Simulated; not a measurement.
# NdSbSr2O6, r2SCAN +U: a self-consistent calculation at fixed positions

Program: an electronic-structure code (development build), plane waves with its own PAW datasets. The cell is a known structure type with other elements put in, at an estimated volume. It was generated, and needn't be a real material.

## Input

Lengths are in Å, energies in eV and positions fractional. Keys for the starting density, mixing and convergence are left out.

```yaml
crystal:
  lattice:
    - [0.0, 4.31814499, 4.31814499]
    - [4.31814499, 0.0, 4.31814499]
    - [4.31814499, 4.31814499, 0.0]
  atoms:
    - { symbol: Nd, position: [0.0, 0.0, 0.0], spin: 3.0 }
    - { symbol: Sb, position: [0.5, 0.5, 0.5] }
    - { symbol: Sr, position: [0.25, 0.25, 0.25] }
    - { symbol: Sr, position: [0.75, 0.75, 0.75] }
    - { symbol: O, position: [0.729265113, 0.270734887, 0.270734887] }
    - { symbol: O, position: [0.270734887, 0.729265113, 0.729265113] }
    - { symbol: O, position: [0.270734887, 0.729265113, 0.270734887] }
    - { symbol: O, position: [0.729265113, 0.270734887, 0.729265113] }
    - { symbol: O, position: [0.270734887, 0.270734887, 0.729265113] }
    - { symbol: O, position: [0.729265113, 0.729265113, 0.270734887] }
kpoints:
  mp_grid: { grid: [4, 4, 4], shift: [0.0, 0.0, 0.0] }
magnetization:
  spin_polarized: true
scf:
  occupations: { method: fermi_dirac }
hamiltonian:
  pseudopotentials: { kind: paw }
  xc: r2scan
  hubbard:
    projectors: all-electron-ortho-atomic
    sites: [{ species: Nd, l: f, u_eff: 4.59 }]
basis:
  ecutwfc: 500
```

## Result

- Free energy: -24377.6921 eV per cell, -2437.7692 eV per atom (its zero depends on the PAW datasets)
- Energy extrapolated to zero smearing: -24377.6921 eV per cell
- Valence electrons: 85
- k-points at the start of the run: 8
- Spin: collinear
- Total spin moment of the cell: about 3.0 μB

Electrons near each atom are the smooth valence density's integral over a sphere (radii in Å: Nd 1.40, Sb 1.40, Sr 1.40, O 0.95). The spheres may overlap, only waves up to 11 Å⁻¹ are summed, and the values aren't ionic charges. The spin moments are the program's own, from other spheres that don't overlap.

| Atom | Electrons | Spin moment, μB |
|---|---|---|
| Nd 1 | 11.56 | 2.90 |
| Sb 2 | 13.98 | 0.00 |
| Sr 3 | 7.89 | 0.00 |
| Sr 4 | 7.89 | 0.00 |
| O 5 | 5.73 | -0.01 |
| O 6 | 5.73 | -0.01 |
| O 7 | 5.73 | -0.01 |
| O 8 | 5.73 | -0.01 |
| O 9 | 5.73 | -0.01 |
| O 10 | 5.73 | -0.01 |

Eigenvalues of the Hubbard occupation matrices (spin up; spin down):

- Nd 1 4f: 0.00 0.03 0.03 0.03 1.00 1.00 1.00; 0.00 0.01 0.01 0.01 0.02 0.02 0.02

Long-wave Fourier components of the smooth valence density, as the integral over the cell of the density times exp(-iG·r), in electrons:

| h k l | d, Å | Re | Im |
|---|---|---|---|
| 0 0 1 | 4.986 | -5.93 | 0.00 |
| 0 1 0 | 4.986 | -5.93 | 0.00 |
| 1 0 0 | 4.986 | -5.93 | 0.00 |
| 1 1 1 | 4.986 | -5.93 | 0.00 |
| 0 1 1 | 4.318 | 18.5 | 0.00 |
| 1 0 1 | 4.318 | 18.5 | 0.00 |
| 1 1 0 | 4.318 | 18.5 | 0.00 |
| 0 1 -1 | 3.053 | 16.2 | 0.00 |
| 1 0 -1 | 3.053 | 16.2 | 0.00 |
| 1 1 2 | 3.053 | 16.2 | 0.00 |
| 1 2 1 | 3.053 | 16.2 | 0.00 |
| 1 -1 0 | 3.053 | 16.2 | 0.00 |
| 2 1 1 | 3.053 | 16.2 | 0.00 |
| 0 1 2 | 2.604 | -1.35 | 0.00 |

This state isn't known to be the ground state. An open f shell has many self-consistent states, and a run often ends in a higher one.
